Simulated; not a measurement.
# Si3O6, r2SCAN: a self-consistent calculation at fixed positions

Program: an electronic-structure code (development build), plane waves with its own PAW datasets. The cell matches entry 9009666 of the Crystallography Open Database, at 0.977 times its volume per atom.

## Input

Lengths are in Å, energies in eV and positions fractional. Keys for the starting density, mixing and convergence are left out.

```yaml
crystal:
  lattice:
    - [4.87703449, 0.0, 0.0]
    - [-2.43851724, 4.22363807, 0.0]
    - [0.0, 0.0, 5.36644438]
  atoms:
    - { symbol: Si, position: [0.5303, 0.0, 0.33333] }
    - { symbol: Si, position: [0.0, 0.5303, 0.66666] }
    - { symbol: Si, position: [0.4697, 0.4697, 0.0] }
    - { symbol: O, position: [0.1462, 0.4142, 0.881] }
    - { symbol: O, position: [0.5858, 0.732, 0.21433] }
    - { symbol: O, position: [0.268, 0.8538, 0.54767] }
    - { symbol: O, position: [0.4142, 0.1462, 0.119] }
    - { symbol: O, position: [0.732, 0.5858, 0.78567] }
    - { symbol: O, position: [0.8538, 0.268, 0.45233] }
kpoints:
  mp_grid: { grid: [4, 4, 4], shift: [0.0, 0.0, 0.0] }
magnetization:
  spin_polarized: false
scf:
  occupations: { method: fermi_dirac, width: 0.0205 }
  lower_state_search: "off"
hamiltonian:
  pseudopotentials: { kind: paw }
  xc: r2scan
basis:
  ecutwfc: 500
```

## Result

- Free energy: -5340.2160 eV per cell, -593.3573 eV per atom (its zero depends on the PAW datasets)
- Energy extrapolated to zero smearing: -5340.2160 eV per cell
- Valence electrons: 48
- k-points at the start of the run: 13
- Spin: not polarised

Electrons near each atom are the smooth valence density's integral over a sphere (radii in Å: Si 1.40, O 0.95). The spheres may overlap, only waves up to 11 Å⁻¹ are summed, and the values aren't ionic charges.

| Atom | Electrons |
|---|---|
| Si 1 | 7.71 |
| Si 2 | 7.71 |
| Si 3 | 7.71 |
| O 4 | 6.05 |
| O 5 | 6.05 |
| O 6 | 6.05 |
| O 7 | 6.05 |
| O 8 | 6.05 |
| O 9 | 6.05 |

Long-wave Fourier components of the smooth valence density, as its integral over the cell times exp(-iG·r), in electrons:

| h k l | d, Å | Re | Im |
|---|---|---|---|
| 1 0 0 | 4.224 | -5.51 | 0.00 |
| 1 -1 0 | 4.224 | -5.51 | 0.00 |
| 0 1 0 | 4.224 | -5.51 | 0.00 |
| 1 0 1 | 3.319 | -3.94 | 6.82 |
| 1 0 -1 | 3.319 | -6.71 | -11.6 |
| 1 -1 1 | 3.319 | 13.4 | 0.00 |
| 1 -1 -1 | 3.319 | 7.87 | 0.00 |
| 0 1 1 | 3.319 | -6.71 | -11.6 |
| 0 1 -1 | 3.319 | -3.94 | 6.82 |
| 1 -2 0 | 2.438 | -5.12 | -9.34 |
| 2 -1 0 | 2.438 | -5.12 | 9.34 |
| 1 1 0 | 2.438 | -5.12 | -9.34 |
| 0 1 2 | 2.265 | 7.77 | -13.5 |
| 0 1 -2 | 2.265 | 0.94 | 1.63 |

This state isn't known to be the ground state.
